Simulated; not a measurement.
# Sc6As2Na, PBE: a self-consistent calculation at fixed positions

Program: an electronic-structure code (development build), plane waves with its own PAW datasets. The cell is a known structure type with other elements put in, at an estimated volume. It was generated, and needn't be a real material.

## Input

Lengths are in Å, energies in eV and positions fractional. Keys for the starting density, mixing and convergence are left out.

```yaml
crystal:
  lattice:
    - [3.751227, 6.497312, 0.0]
    - [-3.751227, 6.497312, 0.0]
    - [0.0, 0.0, 3.893128]
  atoms:
    - { symbol: Sc, position: [0.234, 0.766, 0.0] }
    - { symbol: Sc, position: [0.766, 0.0, 0.0] }
    - { symbol: Sc, position: [0.0, 0.234, 0.0] }
    - { symbol: As, position: [0.3333, 0.3334, 0.0] }
    - { symbol: As, position: [0.6667, 0.6666, 0.0] }
    - { symbol: Sc, position: [0.605, 0.395, 0.5] }
    - { symbol: Sc, position: [0.395, 0.0, 0.5] }
    - { symbol: Sc, position: [0.0, 0.605, 0.5] }
    - { symbol: Na, position: [0.0, 0.0, 0.5] }
kpoints:
  mp_grid: { grid: [3, 3, 5], shift: [0.0, 0.0, 0.0] }
magnetization:
  spin_polarized: false
scf:
  occupations: { method: fermi_dirac }
  lower_state_search: "off"
hamiltonian:
  pseudopotentials: { kind: paw }
  xc: pbe
basis:
  ecutwfc: 420
```

## Result

- Free energy: -24015.1787 eV per cell, -2668.3532 eV per atom (its zero depends on the PAW datasets)
- Energy extrapolated to zero smearing: -24014.9510 eV per cell
- Valence electrons: 105
- k-points at the start of the run: 12
- Spin: not polarised

Electrons near each atom are the smooth valence density's integral over a sphere (radii in Å: Sc 1.40, As 1.40, Na 1.40). The spheres may overlap, only waves up to 11 Å⁻¹ are summed, and the values aren't ionic charges.

| Atom | Electrons |
|---|---|
| Sc 1 | 9.61 |
| Sc 2 | 9.61 |
| Sc 3 | 9.61 |
| As 4 | 14.10 |
| As 5 | 14.10 |
| Sc 6 | 9.43 |
| Sc 7 | 9.43 |
| Sc 8 | 9.43 |
| Na 9 | 8.99 |

Long-wave Fourier components of the smooth valence density, as its integral over the cell times exp(-iG·r), in electrons:

| h k l | d, Å | Re | Im |
|---|---|---|---|
| 0 1 0 | 6.497 | 0.62 | 0.00 |
| 1 0 0 | 6.497 | 0.64 | 0.00 |
| 1 1 0 | 6.497 | 0.64 | 0.00 |
| 0 0 1 | 3.893 | 16.1 | 0.00 |
| 1 2 0 | 3.751 | 14.4 | -3.01 |
| 1 -1 0 | 3.751 | 14.4 | -3.01 |
| 2 1 0 | 3.751 | 14.4 | 3.01 |
| 0 1 1 | 3.340 | -5.41 | 0.00 |
| 0 1 -1 | 3.340 | -5.41 | 0.00 |
| 1 0 1 | 3.340 | -5.40 | 0.00 |
| 1 0 -1 | 3.340 | -5.40 | 0.00 |
| 1 1 1 | 3.340 | -5.40 | 0.00 |
| 1 1 -1 | 3.340 | -5.40 | 0.00 |
| 0 2 0 | 3.249 | -0.25 | 0.00 |

This state isn't known to be the ground state.
